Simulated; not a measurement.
# Ba3Hf2S7, r2SCAN: a self-consistent calculation at fixed positions

Program: an electronic-structure code (development build), plane waves with its own PAW datasets. The cell is a slab in vacuum. It was generated, and needn't be a real material.

## Input

Lengths are in Å, energies in eV and positions fractional. Keys for the starting density, mixing and convergence are left out.

```yaml
crystal:
  lattice:
    - [4.892009, 0.0, 0.0]
    - [1.751185, -13.182309, 0.0]
    - [0.0, 0.0, 21.51773527]
  atoms:
    - { symbol: Ba, position: [0.925666, 0.087349, 0.60497702] }
    - { symbol: Ba, position: [0.191333, 0.659355, 0.42075751] }
    - { symbol: Ba, position: [0.792899, 0.434601, 0.56997641] }
    - { symbol: Hf, position: [0.380109, 0.242566, 0.46873784] }
    - { symbol: Hf, position: [0.542265, 0.851789, 0.5086088] }
    - { symbol: S, position: [0.882771, 0.233187, 0.4633083] }
    - { symbol: S, position: [0.342916, 0.260481, 0.58770135] }
    - { symbol: S, position: [0.088561, 0.860706, 0.50388952] }
    - { symbol: S, position: [0.574568, 0.809288, 0.39502298] }
    - { symbol: S, position: [0.284037, 0.420131, 0.43415325] }
    - { symbol: S, position: [0.643868, 0.672016, 0.54361223] }
    - { symbol: S, position: [0.496196, 0.028494, 0.48640077] }
kpoints:
  mp_grid: { grid: [4, 2, 1], shift: [0.5, 0.0, 0.0] }
magnetization:
  spin_polarized: false
scf:
  occupations: { method: fermi_dirac }
  lower_state_search: "off"
hamiltonian:
  pseudopotentials: { kind: paw }
  xc: r2scan
efield:
  axis: 3
  dipole_correction: true
  amplitude: 0.2
basis:
  ecutwfc: 500
```

## Result

- Free energy: -55718.3306 eV per cell, -4643.1942 eV per atom (its zero depends on the PAW datasets)
- Energy extrapolated to zero smearing: -55718.3140 eV per cell
- Valence electrons: 124
- k-points at the start of the run: 4
- Spin: not polarised

Electrons near each atom are the smooth valence density's integral over a sphere (radii in Å: Ba 1.40, Hf 1.40, S 1.32). The spheres may overlap, only waves up to 11 Å⁻¹ are summed, and the values aren't ionic charges.

| Atom | Electrons |
|---|---|
| Ba 1 | 7.27 |
| Ba 2 | 7.33 |
| Ba 3 | 7.28 |
| Hf 4 | 23.84 |
| Hf 5 | 24.19 |
| S 6 | 5.45 |
| S 7 | 5.32 |
| S 8 | 5.55 |
| S 9 | 5.30 |
| S 10 | 5.29 |
| S 11 | 5.30 |
| S 12 | 5.35 |

Long-wave Fourier components of the smooth valence density, as the integral over the cell of the density times exp(-iG·r), in electrons:

| h k l | d, Å | Re | Im |
|---|---|---|---|
| 0 0 1 | 21.518 | -115 | -1.55 |
| 0 1 0 | 13.182 | 14.7 | -5.81 |
| 0 1 1 | 11.241 | -10.2 | 8.16 |
| 0 1 -1 | 11.241 | -18.7 | 1.89 |
| 0 0 2 | 10.759 | 90.3 | 3.92 |
| 0 1 2 | 8.335 | 10.4 | -7.51 |
| 0 1 -2 | 8.335 | 17.9 | 1.82 |
| 0 0 3 | 7.173 | -60.4 | -7.25 |
| 0 2 0 | 6.591 | -35.2 | 18.9 |
| 0 2 1 | 6.302 | 34.9 | -11.5 |
| 0 2 -1 | 6.302 | 32.1 | -27.1 |
| 0 1 3 | 6.300 | -17.9 | 3.73 |
| 0 1 -3 | 6.300 | -11.7 | -4.28 |
| 0 2 2 | 5.620 | -30.1 | 6.79 |

This state isn't known to be the ground state.
